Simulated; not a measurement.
# O5KClAs4, r2SCAN: a self-consistent calculation at fixed positions

Program: an electronic-structure code (development build), plane waves with its own PAW datasets. The cell is a crystal's, with a point defect. It was generated, and needn't be a real material.

## Input

Lengths are in Å, energies in eV and positions fractional. Keys for the starting density, mixing and convergence are left out.

```yaml
crystal:
  lattice:
    - [5.485059, -0.052976, -0.034008]
    - [-2.788408, 4.640795, -0.014606]
    - [-0.0575, -0.061713, 9.19528]
  atoms:
    - { symbol: O, position: [0.505221, 0.000321, 0.311087] }
    - { symbol: O, position: [0.999882, 0.496898, 0.320784] }
    - { symbol: O, position: [0.001892, 0.503049, 0.686142] }
    - { symbol: O, position: [0.510003, 0.510086, 0.690942] }
    - { symbol: O, position: [0.494915, 0.008637, 0.681694] }
    - { symbol: K, position: [0.999655, 0.99898, 0.488877] }
    - { symbol: Cl, position: [0.001045, 0.005975, 0.004298] }
    - { symbol: As, position: [0.348557, 0.670614, 0.20232] }
    - { symbol: As, position: [0.655905, 0.326616, 0.205025] }
    - { symbol: As, position: [0.32035, 0.664351, 0.795537] }
    - { symbol: As, position: [0.665079, 0.344028, 0.789929] }
kpoints:
  mp_grid: { grid: [4, 4, 2], shift: [0.0, 0.0, 0.0] }
magnetization:
  spin_polarized: false
scf:
  occupations: { method: fermi_dirac }
  lower_state_search: "off"
hamiltonian:
  pseudopotentials: { kind: paw }
  xc: r2scan
basis:
  ecutwfc: 500
```

## Result

- Free energy: -24926.9208 eV per cell, -2266.0837 eV per atom (its zero depends on the PAW datasets)
- Energy extrapolated to zero smearing: -24926.9174 eV per cell
- Valence electrons: 106
- k-points at the start of the run: 20
- Spin: not polarised

Electrons near each atom are the smooth valence density's integral over a sphere (radii in Å: O 0.95, K 1.40, Cl 1.28, As 1.40). The spheres may overlap, only waves up to 11 Å⁻¹ are summed, and the values aren't ionic charges.

| Atom | Electrons |
|---|---|
| O 1 | 5.77 |
| O 2 | 5.63 |
| O 3 | 5.78 |
| O 4 | 5.77 |
| O 5 | 5.72 |
| K 6 | 7.77 |
| Cl 7 | 6.14 |
| As 8 | 14.20 |
| As 9 | 14.29 |
| As 10 | 14.61 |
| As 11 | 14.92 |

Long-wave Fourier components of the smooth valence density, as its integral over the cell times exp(-iG·r), in electrons:

| h k l | d, Å | Re | Im |
|---|---|---|---|
| 0 0 1 | 9.194 | 2.50 | 4.79 |
| 1 -1 0 | 4.755 | -27.3 | -0.72 |
| 1 0 0 | 4.674 | -18.6 | -0.04 |
| 0 1 0 | 4.613 | -17.8 | 0.11 |
| 0 0 2 | 4.597 | -47.1 | -3.99 |
| 1 -1 -1 | 4.231 | -2.82 | -2.75 |
| 1 -1 1 | 4.217 | 0.73 | 3.99 |
| 1 0 -1 | 4.197 | -7.07 | 2.27 |
| 0 1 -1 | 4.146 | -5.24 | 7.22 |
| 1 0 1 | 4.137 | -5.76 | -3.65 |
| 0 1 1 | 4.101 | -6.42 | -6.55 |
| 1 -1 -2 | 3.312 | 35.4 | 3.94 |
| 1 0 -2 | 3.307 | 30.9 | -6.37 |
| 1 -1 2 | 3.299 | 34.8 | -1.56 |

This state isn't known to be the ground state.
